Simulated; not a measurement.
# F6PBa, a composed functional: a self-consistent calculation at fixed positions

Program: an electronic-structure code (development build), plane waves with its own PAW datasets. The cell is a known structure type with other elements put in, then strained and with its atoms displaced. It was generated, and needn't be a real material.

## Input

Lengths are in Å, energies in eV and positions fractional. Keys for the starting density, mixing and convergence are left out.

```yaml
crystal:
  lattice:
    - [3.708647, 2.145976, 2.424716]
    - [-3.695461, 2.136791, 2.412598]
    - [-0.001361, -4.251426, 2.390851]
  atoms:
    - { symbol: F, position: [0.254869, 0.930828, 0.253585] }
    - { symbol: F, position: [0.260113, 0.248043, 0.919183] }
    - { symbol: F, position: [0.925147, 0.248589, 0.245824] }
    - { symbol: F, position: [0.740156, 0.073626, 0.740637] }
    - { symbol: F, position: [0.088004, 0.750927, 0.74808] }
    - { symbol: F, position: [0.754148, 0.741089, 0.077236] }
    - { symbol: P, position: [0.999147, 0.998338, 0.996611] }
    - { symbol: Ba, position: [0.497993, 0.490714, 0.493018] }
kpoints:
  mp_grid: { grid: [4, 4, 4], shift: [0.0, 0.0, 0.5] }
magnetization:
  spin_polarized: false
scf:
  occupations: { method: fermi_dirac, width: 0.102 }
  lower_state_search: "off"
hamiltonian:
  pseudopotentials: { kind: paw }
  xc:
    exchange: { pbe: { weight: 1.0, kappa: 0.841, mu: 0.2668 } }
    correlation: { pbe: { weight: 1.0, beta: 0.0749 } }
basis:
  ecutwfc: 420
```

## Result

- Free energy: -11635.2743 eV per cell, -1454.4093 eV per atom (its zero depends on the PAW datasets)
- Energy extrapolated to zero smearing: -11635.2202 eV per cell
- Valence electrons: 57
- k-points at the start of the run: 32
- Spin: not polarised

Electrons near each atom are the smooth valence density's integral over a sphere (radii in Å: F 0.96, P 1.39, Ba 1.40). The spheres may overlap, only waves up to 11 Å⁻¹ are summed, and the values aren't ionic charges.

| Atom | Electrons |
|---|---|
| F 1 | 6.77 |
| F 2 | 6.76 |
| F 3 | 6.78 |
| F 4 | 6.75 |
| F 5 | 6.77 |
| F 6 | 6.76 |
| P 7 | 7.58 |
| Ba 8 | 7.28 |

Long-wave Fourier components of the smooth valence density, as its integral over the cell times exp(-iG·r), in electrons:

| h k l | d, Å | Re | Im |
|---|---|---|---|
| 1 0 0 | 4.815 | 7.16 | -0.53 |
| 0 1 0 | 4.795 | 8.22 | -0.50 |
| 0 0 1 | 4.768 | 7.68 | -0.06 |
| 1 -1 0 | 3.702 | 7.30 | -1.09 |
| 1 0 -1 | 3.697 | 7.12 | 0.45 |
| 0 1 -1 | 3.690 | 7.19 | -0.14 |
| 1 1 0 | 3.158 | 4.10 | 0.21 |
| 1 0 1 | 3.145 | 4.87 | -0.41 |
| 0 1 1 | 3.139 | 3.66 | 0.45 |
| 1 1 -1 | 2.933 | 7.94 | -0.61 |
| 1 -1 1 | 2.925 | 7.64 | -1.27 |
| 1 -1 -1 | 2.924 | 7.78 | 0.11 |
| 1 1 1 | 2.409 | -26.9 | -0.21 |
| 2 0 0 | 2.407 | -11.1 | 0.21 |

This state isn't known to be the ground state.
